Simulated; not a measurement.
# Bi2LaIO4, a composed functional: a self-consistent calculation at fixed positions

Program: an electronic-structure code (development build), plane waves with its own PAW datasets. The cell is a known structure type with other elements put in, then strained and with its atoms displaced. It was generated, and needn't be a real material.

## Input

Lengths are in Å, energies in eV and positions fractional. Keys for the starting density, mixing and convergence are left out.

```yaml
crystal:
  lattice:
    - [4.157704, 0.116522, 0.034127]
    - [0.116522, 3.984317, 0.105127]
    - [0.082835, 0.255172, 9.224741]
  atoms:
    - { symbol: Bi, position: [0.528772, 0.542632, 0.718129] }
    - { symbol: Bi, position: [0.534559, 0.480728, 0.256929] }
    - { symbol: La, position: [0.017011, 0.03467, 0.005092] }
    - { symbol: I, position: [0.980534, 0.024092, 0.519665] }
    - { symbol: O, position: [0.508274, 0.982626, 0.835749] }
    - { symbol: O, position: [0.00998, 0.480836, 0.865099] }
    - { symbol: O, position: [0.481587, 0.046579, 0.156491] }
    - { symbol: O, position: [0.006646, 0.498213, 0.129703] }
kpoints:
  mp_grid: { grid: [4, 5, 2], shift: [0.0, 0.5, 0.5] }
magnetization:
  spin_polarized: false
scf:
  occupations: { method: fermi_dirac, width: 0.0168 }
  lower_state_search: "off"
hamiltonian:
  pseudopotentials: { kind: paw }
  xc: { exchange: r2scan, correlation: pbesol }
basis:
  ecutwfc: 500
```

## Result

- Free energy: -40948.4264 eV per cell, -5118.5533 eV per atom (its zero depends on the PAW datasets)
- Energy extrapolated to zero smearing: -40948.4264 eV per cell
- Valence electrons: 82
- k-points at the start of the run: 20
- Spin: not polarised

Electrons near each atom are the smooth valence density's integral over a sphere (radii in Å: Bi 1.40, La 1.40, I 1.40, O 0.95). The spheres may overlap, only waves up to 11 Å⁻¹ are summed, and the values aren't ionic charges.

| Atom | Electrons |
|---|---|
| Bi 1 | 12.60 |
| Bi 2 | 12.70 |
| La 3 | 8.43 |
| I 4 | 15.16 |
| O 5 | 5.71 |
| O 6 | 5.71 |
| O 7 | 5.78 |
| O 8 | 5.75 |

Long-wave Fourier components of the smooth valence density, as the integral over the cell of the density times exp(-iG·r), in electrons:

| h k l | d, Å | Re | Im |
|---|---|---|---|
| 0 0 1 | 9.214 | 4.73 | 1.75 |
| 0 0 2 | 4.607 | -6.73 | -7.17 |
| 1 0 0 | 4.152 | -1.04 | 4.02 |
| 0 1 0 | 3.975 | -1.44 | -3.34 |
| 1 0 1 | 3.807 | -2.81 | -1.71 |
| 1 0 -1 | 3.765 | -1.89 | -4.37 |
| 0 1 1 | 3.723 | -10.1 | 1.09 |
| 0 1 -1 | 3.581 | -0.94 | -2.66 |
| 1 0 2 | 3.107 | 32.8 | -2.36 |
| 0 1 2 | 3.092 | 25.4 | -3.50 |
| 0 0 3 | 3.071 | -16.3 | 3.69 |
| 1 0 -2 | 3.062 | 32.1 | -1.81 |
| 1 1 0 | 2.956 | 10.3 | -5.22 |
| 0 1 -2 | 2.933 | 25.5 | -2.46 |

This state isn't known to be the ground state.
